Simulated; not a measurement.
# Ba3Cr2O8, r2SCAN: a self-consistent calculation at fixed positions

Program: an electronic-structure code (development build), plane waves with its own PAW datasets. The cell matches entry 2216715 of the Crystallography Open Database, at 1.050 times its volume per atom.

## Input

Lengths are in Å, energies in eV and positions fractional. Keys for the starting density, mixing and convergence are left out.

```yaml
crystal:
  lattice:
    - [2.91926114, 1.68543758, 7.24548929]
    - [-2.91926114, 1.68543758, 7.24548929]
    - [0.0, -3.37087516, 7.24548929]
  atoms:
    - { symbol: Ba, position: [0.0, 0.0, 0.0] }
    - { symbol: Ba, position: [0.20592, 0.20592, 0.20592] }
    - { symbol: Ba, position: [0.79408, 0.79408, 0.79408] }
    - { symbol: Cr, position: [0.40704, 0.40704, 0.40704] }
    - { symbol: Cr, position: [0.59296, 0.59296, 0.59296] }
    - { symbol: O, position: [0.72703, 0.24207, 0.72703] }
    - { symbol: O, position: [0.72703, 0.72703, 0.24207] }
    - { symbol: O, position: [0.24207, 0.72703, 0.72703] }
    - { symbol: O, position: [0.27297, 0.75793, 0.27297] }
    - { symbol: O, position: [0.75793, 0.27297, 0.27297] }
    - { symbol: O, position: [0.27297, 0.27297, 0.75793] }
    - { symbol: O, position: [0.32872, 0.32872, 0.32872] }
    - { symbol: O, position: [0.67128, 0.67128, 0.67128] }
kpoints:
  mp_grid: { grid: [4, 4, 4], shift: [0.0, 0.0, 0.0] }
magnetization:
  spin_polarized: false
scf:
  occupations: { method: fermi_dirac }
  lower_state_search: "off"
hamiltonian:
  pseudopotentials: { kind: paw }
  xc: r2scan
basis:
  ecutwfc: 500
```

## Result

- Free energy: -29221.2823 eV per cell, -2247.7909 eV per atom (its zero depends on the PAW datasets)
- Energy extrapolated to zero smearing: -29221.0906 eV per cell
- Valence electrons: 106
- k-points at the start of the run: 13
- Spin: not polarised

Electrons near each atom are the smooth valence density's integral over a sphere (radii in Å: Ba 1.40, Cr 1.40, O 0.95). The spheres may overlap, only waves up to 11 Å⁻¹ are summed, and the values aren't ionic charges.

| Atom | Electrons |
|---|---|
| Ba 1 | 7.32 |
| Ba 2 | 7.33 |
| Ba 3 | 7.33 |
| Cr 4 | 15.68 |
| Cr 5 | 15.68 |
| O 6 | 5.68 |
| O 7 | 5.68 |
| O 8 | 5.68 |
| O 9 | 5.68 |
| O 10 | 5.68 |
| O 11 | 5.68 |
| O 12 | 5.68 |
| O 13 | 5.68 |

Long-wave Fourier components of the smooth valence density, as its integral over the cell times exp(-iG·r), in electrons:

| h k l | d, Å | Re | Im |
|---|---|---|---|
| 1 1 1 | 7.245 | 0.78 | 0.00 |
| 0 1 0 | 4.925 | -17.3 | 0.00 |
| 1 0 0 | 4.925 | -17.3 | 0.00 |
| 0 0 1 | 4.925 | -17.3 | 0.00 |
| 1 1 0 | 4.585 | 9.65 | 0.00 |
| 0 1 1 | 4.585 | 9.65 | 0.00 |
| 1 0 1 | 4.585 | 9.65 | 0.00 |
| 1 2 1 | 3.702 | -17.9 | 0.00 |
| 2 1 1 | 3.702 | -17.9 | 0.00 |
| 1 1 2 | 3.702 | -17.9 | 0.00 |
| 2 2 2 | 3.623 | -27.2 | 0.00 |
| 2 2 1 | 3.296 | 20.8 | 0.00 |
| 1 2 2 | 3.296 | 20.8 | 0.00 |
| 2 1 2 | 3.296 | 20.8 | 0.00 |

This state isn't known to be the ground state.
